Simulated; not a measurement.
# Te4Nb4Sb2, r2SCAN: a self-consistent calculation at fixed positions

Program: an electronic-structure code (development build), plane waves with its own PAW datasets. The cell is a known structure type with other elements put in, at an estimated volume. It was generated, and needn't be a real material.

## Input

Lengths are in Å, energies in eV and positions fractional. Keys for the starting density, mixing and convergence are left out.

```yaml
crystal:
  lattice:
    - [6.977152, 0.0, 0.0]
    - [0.0, 3.411089, 0.0]
    - [-2.670069, 0.0, 9.665293]
  atoms:
    - { symbol: Te, position: [0.2783, 0.25, 0.9891] }
    - { symbol: Te, position: [0.7217, 0.75, 0.0109] }
    - { symbol: Nb, position: [0.6645, 0.25, 0.4802] }
    - { symbol: Nb, position: [0.3355, 0.75, 0.5198] }
    - { symbol: Sb, position: [0.9971, 0.25, 0.3378] }
    - { symbol: Sb, position: [0.0029, 0.75, 0.6622] }
    - { symbol: Te, position: [0.526, 0.25, 0.6933] }
    - { symbol: Te, position: [0.474, 0.75, 0.3067] }
    - { symbol: Nb, position: [0.8943, 0.25, 0.8857] }
    - { symbol: Nb, position: [0.1057, 0.75, 0.1143] }
kpoints:
  mp_grid: { grid: [3, 5, 2], shift: [0.5, 0.5, 0.0] }
magnetization:
  spin_polarized: false
scf:
  occupations: { method: fermi_dirac, width: 0.0763 }
  lower_state_search: "off"
hamiltonian:
  pseudopotentials: { kind: paw }
  xc: r2scan
basis:
  ecutwfc: 500
```

## Result

- Free energy: -59233.6622 eV per cell, -5923.3662 eV per atom (its zero depends on the PAW datasets)
- Energy extrapolated to zero smearing: -59233.6028 eV per cell
- Valence electrons: 146
- k-points at the start of the run: 12
- Spin: not polarised

Electrons near each atom are the smooth valence density's integral over a sphere (radii in Å: Te 1.40, Nb 1.40, Sb 1.40). The spheres may overlap, only waves up to 11 Å⁻¹ are summed, and the values aren't ionic charges.

| Atom | Electrons |
|---|---|
| Te 1 | 14.43 |
| Te 2 | 14.43 |
| Nb 3 | 11.59 |
| Nb 4 | 11.59 |
| Sb 5 | 13.10 |
| Sb 6 | 13.10 |
| Te 7 | 14.56 |
| Te 8 | 14.56 |
| Nb 9 | 11.61 |
| Nb 10 | 11.61 |

Long-wave Fourier components of the smooth valence density, as its integral over the cell times exp(-iG·r), in electrons:

| h k l | d, Å | Re | Im |
|---|---|---|---|
| 0 0 1 | 9.665 | -1.01 | 0.00 |
| 1 0 0 | 6.725 | -0.23 | 0.00 |
| 1 0 -1 | 6.373 | 23.9 | 0.00 |
| 1 0 1 | 4.938 | 6.14 | 0.00 |
| 0 0 2 | 4.833 | 17.2 | 0.00 |
| 1 0 -2 | 4.539 | 6.38 | 0.00 |
| 1 0 2 | 3.507 | -11.3 | 0.00 |
| 2 0 -1 | 3.476 | -21.7 | 0.00 |
| 2 0 0 | 3.363 | 16.1 | 0.00 |
| 1 0 -3 | 3.264 | -3.82 | 0.00 |
| 0 0 3 | 3.222 | 34.2 | 0.00 |
| 0 1 1 | 3.217 | 11.7 | 0.00 |
| 0 1 -1 | 3.217 | -11.7 | 0.00 |
| 2 0 -2 | 3.187 | -30.5 | 0.00 |

This state isn't known to be the ground state.
